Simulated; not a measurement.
# HfLi2F6, r2SCAN: a self-consistent calculation at fixed positions

Program: an electronic-structure code (development build), plane waves with its own PAW datasets. The cell is strained, with displaced atoms. It was generated, and needn't be a real material.

## Input

Lengths are in Å, energies in eV and positions fractional. Keys for the starting density, mixing and convergence are left out.

```yaml
crystal:
  lattice:
    - [2.55544, 4.299396, 0.019937]
    - [-2.509545, 4.272898, 0.060778]
    - [-0.038132, 0.043511, 4.489931]
  atoms:
    - { symbol: Hf, position: [0.986927, 0.01417, 0.014461] }
    - { symbol: Li, position: [0.340252, 0.328028, 0.507376] }
    - { symbol: Li, position: [0.670142, 0.668184, 0.497841] }
    - { symbol: F, position: [0.022471, 0.314344, 0.240384] }
    - { symbol: F, position: [0.667302, 0.001441, 0.238969] }
    - { symbol: F, position: [0.343916, 0.667517, 0.253011] }
    - { symbol: F, position: [0.681192, 0.332868, 0.719002] }
    - { symbol: F, position: [0.304728, 0.99447, 0.734108] }
    - { symbol: F, position: [0.013688, 0.684524, 0.736049] }
kpoints:
  mp_grid: { grid: [4, 4, 4], shift: [0.5, 0.0, 0.5] }
magnetization:
  spin_polarized: false
scf:
  occupations: { method: fermi_dirac }
  lower_state_search: "off"
hamiltonian:
  pseudopotentials: { kind: paw }
  xc: r2scan
total_charge: -2
basis:
  ecutwfc: 500
```

## Result

- Free energy: -20993.2719 eV per cell, -2332.5858 eV per atom (its zero depends on the PAW datasets)
- Energy extrapolated to zero smearing: -20993.1393 eV per cell
- Valence electrons: 76
- k-points at the start of the run: 32
- Spin: not polarised

Electrons near each atom are the smooth valence density's integral over a sphere (radii in Å: Hf 1.40, Li 1.40, F 0.96). The spheres may overlap, only waves up to 11 Å⁻¹ are summed, and the values aren't ionic charges.

| Atom | Electrons |
|---|---|
| Hf 1 | 25.33 |
| Li 2 | 3.63 |
| Li 3 | 3.69 |
| F 4 | 6.89 |
| F 5 | 6.89 |
| F 6 | 6.84 |
| F 7 | 6.85 |
| F 8 | 6.86 |
| F 9 | 6.84 |

Long-wave Fourier components of the smooth valence density, as its integral over the cell times exp(-iG·r), in electrons:

| h k l | d, Å | Re | Im |
|---|---|---|---|
| 0 0 1 | 4.489 | 15.1 | -1.99 |
| 1 0 0 | 4.381 | 19.9 | 0.39 |
| 0 1 0 | 4.340 | 20.1 | -1.70 |
| 1 1 0 | 4.285 | 21.0 | -1.01 |
| 0 1 1 | 3.158 | 19.4 | -3.20 |
| 1 0 -1 | 3.143 | 19.9 | 1.32 |
| 1 1 1 | 3.130 | 18.7 | 0.42 |
| 1 0 1 | 3.128 | 20.4 | 1.46 |
| 0 1 -1 | 3.083 | 20.7 | 0.14 |
| 1 1 -1 | 3.070 | 18.3 | -0.30 |
| 1 -1 0 | 2.532 | 5.55 | 2.98 |
| 2 1 0 | 2.500 | 3.26 | 1.51 |
| 1 2 0 | 2.477 | 3.39 | -0.82 |
| 0 0 2 | 2.244 | -9.65 | -7.04 |

This state isn't known to be the ground state.
